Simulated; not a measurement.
# Ge4Hf4, revPBE with spin-orbit coupling: a self-consistent calculation at fixed positions

Program: an electronic-structure code (development build), plane waves with its own PAW datasets. The cell is a known structure type with other elements put in, at an estimated volume. It was generated, and needn't be a real material.

## Input

Lengths are in Å, energies in eV and positions fractional. Keys for the starting density, mixing and convergence are left out.

```yaml
crystal:
  lattice:
    - [7.000549, 0.0, 0.0]
    - [0.0, 3.833077, 0.0]
    - [0.0, 0.0, 5.307572]
  atoms:
    - { symbol: Ge, position: [0.04, 0.25, 0.63] }
    - { symbol: Ge, position: [0.46, 0.75, 0.13] }
    - { symbol: Ge, position: [0.54, 0.25, 0.87] }
    - { symbol: Ge, position: [0.96, 0.75, 0.37] }
    - { symbol: Hf, position: [0.178, 0.25, 0.124] }
    - { symbol: Hf, position: [0.322, 0.75, 0.624] }
    - { symbol: Hf, position: [0.678, 0.25, 0.376] }
    - { symbol: Hf, position: [0.822, 0.75, 0.876] }
kpoints:
  mp_grid: { grid: [3, 5, 4], shift: [0.5, 0.0, 0.5] }
magnetization:
  noncollinear: true
  spin_orbit: true
scf:
  occupations: { method: fermi_dirac }
hamiltonian:
  pseudopotentials: { kind: paw_fr }
  xc: revpbe
basis:
  ecutwfc: 420
```

## Result

- Free energy: -80196.0346 eV per cell, -10024.5043 eV per atom (its zero depends on the PAW datasets)
- Energy extrapolated to zero smearing: -80195.9930 eV per cell
- Valence electrons: 160
- k-points at the start of the run: 12
- Spin: spinor wavefunctions, with every site's spin moment under 0.01 μB

Electrons near each atom are the smooth valence density's integral over a sphere (radii in Å: Ge 1.40, Hf 1.40). The spheres may overlap, only waves up to 11 Å⁻¹ are summed, and the values aren't ionic charges.

| Atom | Electrons |
|---|---|
| Ge 1 | 13.51 |
| Ge 2 | 13.51 |
| Ge 3 | 13.51 |
| Ge 4 | 13.51 |
| Hf 5 | 24.05 |
| Hf 6 | 24.05 |
| Hf 7 | 24.05 |
| Hf 8 | 24.05 |

Long-wave Fourier components of the smooth valence density, as the integral over the cell of the density times exp(-iG·r), in electrons:

| h k l | d, Å | Re | Im |
|---|---|---|---|
| 1 0 1 | 4.229 | -4.14 | 0.00 |
| 1 0 -1 | 4.229 | -4.14 | 0.00 |
| 2 0 0 | 3.500 | -10.3 | 0.00 |
| 0 1 1 | 3.107 | -21.1 | 0.00 |
| 0 1 -1 | 3.107 | 21.1 | 0.00 |
| 2 0 1 | 2.922 | -24.2 | 0.00 |
| 2 0 -1 | 2.922 | 24.2 | 0.00 |
| 1 1 1 | 2.840 | -36.3 | 0.00 |
| 1 1 -1 | 2.840 | -36.3 | 0.00 |
| 1 -1 1 | 2.840 | 36.3 | 0.00 |
| 1 -1 -1 | 2.840 | 36.3 | 0.00 |
| 0 0 2 | 2.654 | -1.55 | 0.00 |
| 2 1 0 | 2.585 | -65.9 | 0.00 |
| 2 -1 0 | 2.585 | 65.9 | 0.00 |

This state isn't known to be the ground state.
